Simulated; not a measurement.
# Ba3Cd2Sb4, PBE0: a self-consistent calculation at fixed positions

Program: an electronic-structure code (development build), plane waves with its own PAW datasets. The cell is strained, with displaced atoms. It was generated, and needn't be a real material.

## Input

Lengths are in Å, energies in eV and positions fractional. Keys for the starting density, mixing and convergence are left out.

```yaml
crystal:
  lattice:
    - [-0.009692, 4.99357, -0.006505]
    - [8.720646, -2.51454, -0.062244]
    - [2.891474, 0.003722, -7.123408]
  atoms:
    - { symbol: Ba, position: [0.139655, 0.284405, 0.408533] }
    - { symbol: Ba, position: [0.836444, 0.70109, 0.595831] }
    - { symbol: Ba, position: [0.99558, 0.999595, 0.005124] }
    - { symbol: Cd, position: [0.335113, 0.667198, 0.952341] }
    - { symbol: Cd, position: [0.672918, 0.338537, 0.009276] }
    - { symbol: Sb, position: [0.204125, 0.414323, 0.801408] }
    - { symbol: Sb, position: [0.776683, 0.575437, 0.205373] }
    - { symbol: Sb, position: [0.501032, 0.00047, 0.669507] }
    - { symbol: Sb, position: [0.512923, 0.001811, 0.334233] }
kpoints:
  mp_grid: { grid: [2, 1, 2], shift: [0, 0, 0] }
magnetization:
  spin_polarized: false
scf:
  occupations: { method: fermi_dirac }
hamiltonian:
  pseudopotentials: { kind: paw }
  xc: pbe0
basis:
  ecutwfc: 420
```

## Result

The hybrid ran on the mesh above. Its free energy and density were then corrected to a 4×3×3 mesh, by adding the change that a PBE run showed between the two meshes.

- Free energy: -60334.2371 eV per cell, -6703.8041 eV per atom (its zero depends on the PAW datasets)
- Valence electrons: 130
- k-points at the start of the run: 4
- Spin: not polarised

Electrons near each atom are the smooth valence density's integral over a sphere (radii in Å: Ba 1.40, Cd 1.40, Sb 1.40). The spheres may overlap, only waves up to 11 Å⁻¹ are summed, and the values aren't ionic charges.

| Atom | Electrons |
|---|---|
| Ba 1 | 7.35 |
| Ba 2 | 7.35 |
| Ba 3 | 7.36 |
| Cd 4 | 18.70 |
| Cd 5 | 18.70 |
| Sb 6 | 13.22 |
| Sb 7 | 13.16 |
| Sb 8 | 13.28 |
| Sb 9 | 13.27 |

Long-wave Fourier components of the smooth valence density, as its integral over the cell times exp(-iG·r), in electrons:

| h k l | d, Å | Re | Im |
|---|---|---|---|
| 0 1 0 | 8.051 | -11.8 | -0.78 |
| 0 0 1 | 7.101 | 25.3 | 4.21 |
| 0 1 1 | 6.764 | -29.0 | -2.48 |
| 1 -1 0 | 4.776 | -19.9 | 1.59 |
| 1 0 0 | 4.763 | -21.4 | 2.50 |
| 0 1 -1 | 4.534 | -25.3 | 1.37 |
| 0 2 1 | 4.274 | -19.6 | -0.50 |
| 1 0 1 | 4.186 | 19.3 | -1.41 |
| 1 -1 -1 | 4.184 | 17.3 | 2.05 |
| 0 2 0 | 4.026 | 14.7 | 0.16 |
| 0 1 2 | 3.836 | -0.75 | -5.38 |
| 1 -1 1 | 3.774 | -22.4 | -2.97 |
| 1 0 -1 | 3.759 | -23.1 | 1.28 |
| 1 -2 -1 | 3.667 | 30.3 | -3.53 |

This state isn't known to be the ground state.
